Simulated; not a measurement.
# Ge4N4O2, PBE: a self-consistent calculation at fixed positions

Program: an electronic-structure code (development build), plane waves with its own PAW datasets. The cell is a slab in vacuum. It was generated, and needn't be a real material.

## Input

Lengths are in Å, energies in eV and positions fractional. Keys for the starting density, mixing and convergence are left out.

```yaml
crystal:
  lattice:
    - [5.438062, 0.0, 0.0]
    - [2.319678, -7.16115, 0.0]
    - [0.0, 0.0, 19.92359849]
  atoms:
    - { symbol: Ge, position: [0.358844, 0.714158, 0.4303654] }
    - { symbol: Ge, position: [0.827417, 0.436862, 0.51197094] }
    - { symbol: Ge, position: [0.168744, 0.042759, 0.55042588] }
    - { symbol: Ge, position: [0.254649, 0.607422, 0.57535823] }
    - { symbol: "N", position: [0.456434, 0.578896, 0.49793502] }
    - { symbol: "N", position: [0.852417, 0.252821, 0.56420772] }
    - { symbol: "N", position: [0.948361, 0.367718, 0.42464177] }
    - { symbol: "N", position: [0.12467, 0.964468, 0.45909864] }
    - { symbol: O, position: [0.420801, 0.130606, 0.53872842] }
    - { symbol: O, position: [0.92416, 0.638512, 0.54285902] }
kpoints:
  mp_grid: { grid: [4, 3, 1], shift: [0.0, 0.0, 0.0] }
magnetization:
  spin_polarized: false
scf:
  occupations: { method: fermi_dirac }
hamiltonian:
  pseudopotentials: { kind: paw }
  xc: pbe
basis:
  ecutwfc: 420
efield:
  axis: 3
  dipole_correction: true
```

## Result

- Free energy: -19836.0902 eV per cell, -1983.6090 eV per atom (its zero depends on the PAW datasets)
- Energy extrapolated to zero smearing: -19835.8688 eV per cell
- Valence electrons: 88
- k-points at the start of the run: 7
- Spin: not polarised

Electrons near each atom are the smooth valence density's integral over a sphere (radii in Å: Ge 1.40, N 1.02, O 0.95). The spheres may overlap, only waves up to 11 Å⁻¹ are summed, and the values aren't ionic charges.

| Atom | Electrons |
|---|---|
| Ge 1 | 13.46 |
| Ge 2 | 14.27 |
| Ge 3 | 13.74 |
| Ge 4 | 13.20 |
| N 5 | 5.14 |
| N 6 | 4.82 |
| N 7 | 4.37 |
| N 8 | 4.51 |
| O 9 | 5.52 |
| O 10 | 5.66 |

Long-wave Fourier components of the smooth valence density, as the integral over the cell of the density times exp(-iG·r), in electrons:

| h k l | d, Å | Re | Im |
|---|---|---|---|
| 0 0 1 | 19.924 | -82.0 | 7.14 |
| 0 0 2 | 9.962 | 65.7 | -13.3 |
| 0 1 0 | 7.161 | -14.7 | 7.12 |
| 0 1 1 | 6.739 | 16.9 | -6.11 |
| 0 1 -1 | 6.739 | 10.2 | -5.79 |
| 0 0 3 | 6.641 | -43.2 | 17.6 |
| 0 1 2 | 5.815 | -16.9 | 2.94 |
| 0 1 -2 | 5.815 | -4.21 | 2.65 |
| 1 0 0 | 5.173 | 9.14 | -20.2 |
| 1 0 1 | 5.007 | -6.44 | 21.4 |
| 1 0 -1 | 5.007 | -10.9 | 14.1 |
| 1 1 0 | 4.986 | 19.3 | -25.4 |
| 0 0 4 | 4.981 | 19.6 | -19.9 |
| 0 1 3 | 4.870 | 15.4 | 1.58 |

This state isn't known to be the ground state.
